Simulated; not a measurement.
# Mg2CuCe, PBE: a self-consistent calculation at fixed positions

Program: an electronic-structure code (development build), plane waves with its own PAW datasets. The cell is strained, with displaced atoms. It was generated, and needn't be a real material.

## Input

Lengths are in Å, energies in eV and positions fractional. Keys for the starting density, mixing and convergence are left out.

```yaml
crystal:
  lattice:
    - [-0.051145, 3.606976, 3.479581]
    - [3.550116, -0.012556, 3.440992]
    - [3.56336, 3.581632, -0.025801]
  atoms:
    - { symbol: Mg, position: [0.261203, 0.224141, 0.252931] }
    - { symbol: Mg, position: [0.731277, 0.740799, 0.77584] }
    - { symbol: Cu, position: [0.506125, 0.48365, 0.502084] }
    - { symbol: Ce, position: [0.012304, 0.008908, 0.992723] }
kpoints:
  mp_grid: { grid: [4, 5, 5], shift: [0.5, 0.5, 0.5] }
magnetization:
  spin_polarized: false
scf:
  occupations: { method: fermi_dirac }
  lower_state_search: "off"
hamiltonian:
  pseudopotentials: { kind: paw }
  xc: pbe
basis:
  ecutwfc: 420
```

## Result

- Free energy: -17047.8263 eV per cell, -4261.9566 eV per atom (its zero depends on the PAW datasets)
- Energy extrapolated to zero smearing: -17047.6819 eV per cell
- Valence electrons: 51
- k-points at the start of the run: 50
- Spin: not polarised

Electrons near each atom are the smooth valence density's integral over a sphere (radii in Å: Mg 1.40, Cu 1.40, Ce 1.40). The spheres may overlap, only waves up to 11 Å⁻¹ are summed, and the values aren't ionic charges.

| Atom | Electrons |
|---|---|
| Mg 1 | 9.02 |
| Mg 2 | 9.01 |
| Cu 3 | 18.22 |
| Ce 4 | 9.40 |

Long-wave Fourier components of the smooth valence density, as its integral over the cell times exp(-iG·r), in electrons:

| h k l | d, Å | Re | Im |
|---|---|---|---|
| 1 0 0 | 4.144 | -11.0 | 0.05 |
| 0 0 1 | 4.106 | -8.33 | 0.43 |
| 0 1 0 | 4.084 | -8.59 | -1.98 |
| 1 1 1 | 4.065 | -10.0 | -1.46 |
| 1 0 1 | 3.600 | 6.31 | 0.03 |
| 0 1 1 | 3.582 | 6.31 | 1.04 |
| 1 1 0 | 3.473 | 6.09 | -1.78 |
| 1 -1 0 | 2.553 | 29.4 | -3.07 |
| 1 1 2 | 2.526 | 29.4 | -0.24 |
| 1 0 -1 | 2.516 | 29.1 | 0.73 |
| 2 1 1 | 2.504 | 29.2 | 0.52 |
| 0 1 -1 | 2.495 | 28.9 | 3.78 |
| 1 2 1 | 2.471 | 28.6 | 3.54 |
| 2 0 1 | 2.175 | -8.44 | 0.79 |

This state isn't known to be the ground state.
